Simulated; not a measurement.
# AgNb3N, HSE06: a self-consistent calculation at fixed positions

Program: an electronic-structure code (development build), plane waves with its own PAW datasets. The cell is a known structure type with other elements put in, then strained and with its atoms displaced. It was generated, and needn't be a real material.

## Input

Lengths are in Å, energies in eV and positions fractional. Keys for the starting density, mixing and convergence are left out.

```yaml
crystal:
  lattice:
    - [3.994446, 0.008898, -0.016244]
    - [0.008898, 4.032904, -0.004342]
    - [-0.016244, -0.004342, 3.993472]
  atoms:
    - { symbol: Ag, position: [0.00556, 0.009202, 0.994669] }
    - { symbol: Nb, position: [0.00059, 0.494141, 0.499582], spin: 1.0 }
    - { symbol: Nb, position: [0.508711, 0.00222, 0.508104], spin: 1.0 }
    - { symbol: Nb, position: [0.511858, 0.501338, 0.998168], spin: 1.0 }
    - { symbol: "N", position: [0.49797, 0.49535, 0.501376] }
kpoints:
  mp_grid: { grid: [3, 3, 3], shift: [0, 0, 0] }
magnetization:
  spin_polarized: true
scf:
  occupations: { method: cold, width: 0.0929 }
hamiltonian:
  pseudopotentials: { kind: paw }
  xc: hse06
basis:
  ecutwfc: 420
```

## Result

The hybrid ran on the mesh above. Its free energy and density were then corrected to a 5×5×5 mesh, by adding the change that a PBE run showed between the two meshes.

- Free energy: -21640.6628 eV per cell, -4328.1326 eV per atom (its zero depends on the PAW datasets)
- Valence electrons: 63
- k-points at the start of the run: 14
- Spin: collinear
- Total spin moment of the cell: about 0.1 μB

Electrons near each atom are the smooth valence density's integral over a sphere (radii in Å: Ag 1.40, Nb 1.40, N 1.02). The spheres may overlap, only waves up to 11 Å⁻¹ are summed, and the values aren't ionic charges. The spin moments are the program's own, from other spheres that don't overlap.

| Atom | Electrons | Spin moment, μB |
|---|---|---|
| Ag 1 | 18.65 | 0.00 |
| Nb 2 | 12.08 | 0.00 |
| Nb 3 | 12.04 | 0.02 |
| Nb 4 | 12.08 | 0.02 |
| N 5 | 5.61 | 0.00 |

Long-wave Fourier components of the smooth valence density, as its integral over the cell times exp(-iG·r), in electrons:

| h k l | d, Å | Re | Im |
|---|---|---|---|
| 0 1 0 | 4.033 | 2.11 | -1.37 |
| 1 0 0 | 3.994 | 2.15 | 0.55 |
| 0 0 1 | 3.993 | 2.14 | 1.07 |
| 1 1 0 | 2.844 | 8.89 | -1.29 |
| 0 1 -1 | 2.841 | 8.89 | -0.87 |
| 1 0 -1 | 2.836 | 8.92 | -0.19 |
| 0 1 1 | 2.835 | 8.95 | 0.42 |
| 1 -1 0 | 2.832 | 8.93 | 0.32 |
| 1 0 1 | 2.813 | 8.87 | -0.27 |
| 1 1 -1 | 2.325 | 21.6 | -1.79 |
| 1 -1 -1 | 2.315 | 21.5 | -0.61 |
| 1 1 1 | 2.309 | 21.4 | -1.41 |
| 1 -1 1 | 2.305 | 21.4 | -0.25 |
| 0 2 0 | 2.016 | 21.8 | -0.73 |

This state isn't known to be the ground state.
